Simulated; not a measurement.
# Ge2PtGa2, r2SCAN: a self-consistent calculation at fixed positions

Program: an electronic-structure code (development build), plane waves with its own PAW datasets. The cell is a known structure type with other elements put in, then strained and with its atoms displaced. It was generated, and needn't be a real material.

## Input

Lengths are in Å, energies in eV and positions fractional. Keys for the starting density, mixing and convergence are left out.

```yaml
crystal:
  lattice:
    - [-0.009211, 4.206069, -0.028107]
    - [3.971342, -0.009211, 0.110188]
    - [1.842367, 2.133808, -5.067117]
  atoms:
    - { symbol: Ge, position: [0.326391, 0.372807, 0.281598] }
    - { symbol: Ge, position: [0.622756, 0.661816, 0.727701] }
    - { symbol: Pt, position: [0.974855, 0.983508, 0.996487] }
    - { symbol: Ga, position: [0.79824, 0.295732, 0.499457] }
    - { symbol: Ga, position: [0.277263, 0.729686, 0.453084] }
kpoints:
  mp_grid: { grid: [5, 5, 4], shift: [0.0, 0.0, 0.5] }
magnetization:
  spin_polarized: false
scf:
  occupations: { method: fermi_dirac, width: 0.0104 }
  lower_state_search: "off"
hamiltonian:
  pseudopotentials: { kind: paw }
  xc: r2scan
basis:
  ecutwfc: 500
```

## Result

- Free energy: -28716.2875 eV per cell, -5743.2575 eV per atom (its zero depends on the PAW datasets)
- Energy extrapolated to zero smearing: -28716.2871 eV per cell
- Valence electrons: 72
- k-points at the start of the run: 50
- Spin: not polarised

Electrons near each atom are the smooth valence density's integral over a sphere (radii in Å: Ge 1.40, Pt 1.40, Ga 1.40). The spheres may overlap, only waves up to 11 Å⁻¹ are summed, and the values aren't ionic charges.

| Atom | Electrons |
|---|---|
| Ge 1 | 13.82 |
| Ge 2 | 13.19 |
| Pt 3 | 16.75 |
| Ga 4 | 12.78 |
| Ga 5 | 12.85 |

Long-wave Fourier components of the smooth valence density, as its integral over the cell times exp(-iG·r), in electrons:

| h k l | d, Å | Re | Im |
|---|---|---|---|
| 0 0 1 | 5.102 | -10.9 | -2.85 |
| 1 0 1 | 3.907 | -6.29 | 0.80 |
| 1 0 0 | 3.870 | 1.45 | -0.33 |
| 0 1 0 | 3.768 | -4.48 | 3.12 |
| 0 1 1 | 3.631 | 5.28 | 4.09 |
| 1 -1 0 | 2.892 | 11.4 | 8.39 |
| 1 1 1 | 2.880 | 12.9 | 6.09 |
| 1 0 2 | 2.662 | 30.4 | 3.87 |
| 0 1 -1 | 2.655 | 26.4 | -0.72 |
| 1 0 -1 | 2.627 | 26.4 | 3.81 |
| 1 -1 1 | 2.570 | 23.4 | -0.12 |
| 0 0 2 | 2.551 | 7.89 | 6.04 |
| 1 1 0 | 2.542 | 19.2 | -2.78 |
| 0 1 2 | 2.515 | 15.7 | -2.82 |

This state isn't known to be the ground state.
